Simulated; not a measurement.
# Tl2Br6Cd2, PBE: a self-consistent calculation at fixed positions

Program: an electronic-structure code (development build), plane waves with its own PAW datasets. The cell is a known structure type with other elements put in, then strained and with its atoms displaced. It was generated, and needn't be a real material.

## Input

Lengths are in Å, energies in eV and positions fractional. Keys for the starting density, mixing and convergence are left out.

```yaml
crystal:
  lattice:
    - [7.746439, -0.008461, -0.010805]
    - [-3.880547, 6.745717, -0.020859]
    - [-0.009245, -0.025946, 6.61527]
  atoms:
    - { symbol: Tl, position: [0.663334, 0.352413, 0.267964], spin: 0.1 }
    - { symbol: Tl, position: [0.370509, 0.703641, 0.759912], spin: 0.1 }
    - { symbol: Br, position: [0.164189, 0.864922, 0.226124], spin: 0.1 }
    - { symbol: Br, position: [0.325508, 0.150067, 0.736472], spin: 0.1 }
    - { symbol: Br, position: [0.16552, 0.352367, 0.270909], spin: 0.1 }
    - { symbol: Br, position: [0.820356, 0.171038, 0.761425], spin: 0.1 }
    - { symbol: Br, position: [0.611827, 0.839985, 0.253854], spin: 0.1 }
    - { symbol: Br, position: [0.846958, 0.688455, 0.755382], spin: 0.1 }
    - { symbol: Cd, position: [0.985109, 0.971178, 0.004], spin: 0.1 }
    - { symbol: Cd, position: [0.022111, 0.991953, 0.534871], spin: 0.1 }
kpoints:
  mp_grid: { grid: [3, 3, 3], shift: [0.5, 0.5, 0.5] }
magnetization:
  spin_polarized: true
scf:
  occupations: { method: fermi_dirac, width: 0.0999 }
hamiltonian:
  pseudopotentials: { kind: paw }
  xc: pbe
basis:
  ecutwfc: 420
total_charge: -1.0
```

## Result

- Free energy: -56097.0751 eV per cell, -5609.7075 eV per atom (its zero depends on the PAW datasets)
- Energy extrapolated to zero smearing: -56096.9904 eV per cell
- Valence electrons: 109
- k-points at the start of the run: 14
- Spin: collinear, with every site's spin moment under 0.01 μB

Electrons near each atom are the smooth valence density's integral over a sphere (radii in Å: Tl 1.40, Br 1.40, Cd 1.40). The spheres may overlap, only waves up to 11 Å⁻¹ are summed, and the values aren't ionic charges.

| Atom | Electrons |
|---|---|
| Tl 1 | 11.10 |
| Tl 2 | 11.10 |
| Br 3 | 6.18 |
| Br 4 | 6.18 |
| Br 5 | 6.04 |
| Br 6 | 6.05 |
| Br 7 | 6.03 |
| Br 8 | 6.20 |
| Cd 9 | 18.78 |
| Cd 10 | 18.80 |

Long-wave Fourier components of the smooth valence density, as its integral over the cell times exp(-iG·r), in electrons:

| h k l | d, Å | Re | Im |
|---|---|---|---|
| 0 1 0 | 6.741 | 33.8 | 6.01 |
| 1 -1 0 | 6.723 | 29.9 | -5.24 |
| 1 0 0 | 6.710 | 27.4 | -0.78 |
| 0 0 1 | 6.615 | -0.05 | 3.50 |
| 0 1 -1 | 4.740 | 10.6 | -1.91 |
| 1 0 -1 | 4.726 | -5.15 | 0.10 |
| 1 -1 1 | 4.719 | -7.27 | 4.97 |
| 1 -1 -1 | 4.712 | 7.08 | -0.52 |
| 0 1 1 | 4.703 | -7.99 | 11.5 |
| 1 0 1 | 4.696 | 7.57 | 6.12 |
| 1 -2 0 | 3.891 | 38.4 | -6.60 |
| 1 1 0 | 3.884 | 38.4 | -2.89 |
| 2 -1 0 | 3.873 | 39.6 | -9.64 |
| 0 2 0 | 3.371 | 10.9 | 11.1 |

This state isn't known to be the ground state.
